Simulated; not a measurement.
# As4Th2, a composed functional: a self-consistent calculation at fixed positions

Program: an electronic-structure code (development build), plane waves with its own PAW datasets. The cell matches entry 9008345 of the Crystallography Open Database, at 0.981 times its volume per atom.

## Input

Lengths are in Å, energies in eV and positions fractional. Keys for the starting density, mixing and convergence are left out.

```yaml
crystal:
  lattice:
    - [4.0593582, 0.0, 0.0]
    - [0.0, 4.0593582, 0.0]
    - [0.0, 0.0, 8.51908873]
  atoms:
    - { symbol: As, position: [0.0, 0.0, 0.0] }
    - { symbol: As, position: [0.5, 0.5, 0.0] }
    - { symbol: As, position: [0.5, 0.0, 0.64] }
    - { symbol: As, position: [0.0, 0.5, 0.36] }
    - { symbol: Th, position: [0.5, 0.0, 0.28] }
    - { symbol: Th, position: [0.0, 0.5, 0.72] }
kpoints:
  mp_grid: { grid: [5, 5, 2], shift: [0.5, 0.5, 0.0] }
magnetization:
  spin_polarized: false
scf:
  occupations: { method: fermi_dirac }
  lower_state_search: "off"
hamiltonian:
  pseudopotentials: { kind: paw }
  xc: { exchange: { rpw86: 0.41, rpbe: 0.59 }, correlation: pbe }
basis:
  ecutwfc: 420
```

## Result

- Free energy: -46065.6137 eV per cell, -7677.6023 eV per atom (its zero depends on the PAW datasets)
- Energy extrapolated to zero smearing: -46065.5851 eV per cell
- Valence electrons: 84
- k-points at the start of the run: 12
- Spin: not polarised

Electrons near each atom are the smooth valence density's integral over a sphere (radii in Å: As 1.40, Th 1.40). The spheres may overlap, only waves up to 11 Å⁻¹ are summed, and the values aren't ionic charges.

| Atom | Electrons |
|---|---|
| As 1 | 14.01 |
| As 2 | 14.01 |
| As 3 | 14.29 |
| As 4 | 14.29 |
| Th 5 | 8.58 |
| Th 6 | 8.58 |

Long-wave Fourier components of the smooth valence density, as its integral over the cell times exp(-iG·r), in electrons:

| h k l | d, Å | Re | Im |
|---|---|---|---|
| 0 0 1 | 8.519 | 6.35 | 0.00 |
| 0 0 2 | 4.260 | 7.30 | 0.00 |
| 0 1 1 | 3.665 | 0.00 | 6.98 |
| 0 1 -1 | 3.665 | 0.00 | -6.98 |
| 1 0 1 | 3.665 | 0.00 | -6.98 |
| 1 0 -1 | 3.665 | 0.00 | 6.98 |
| 0 1 2 | 2.939 | 0.00 | -17.0 |
| 0 1 -2 | 2.939 | 0.00 | 17.0 |
| 1 0 2 | 2.939 | 0.00 | 17.0 |
| 1 0 -2 | 2.939 | 0.00 | -17.0 |
| 1 1 0 | 2.870 | -6.95 | 0.00 |
| 1 -1 0 | 2.870 | -6.95 | 0.00 |
| 0 0 3 | 2.840 | 39.9 | 0.00 |
| 1 1 1 | 2.720 | 31.9 | 0.00 |

This state isn't known to be the ground state.
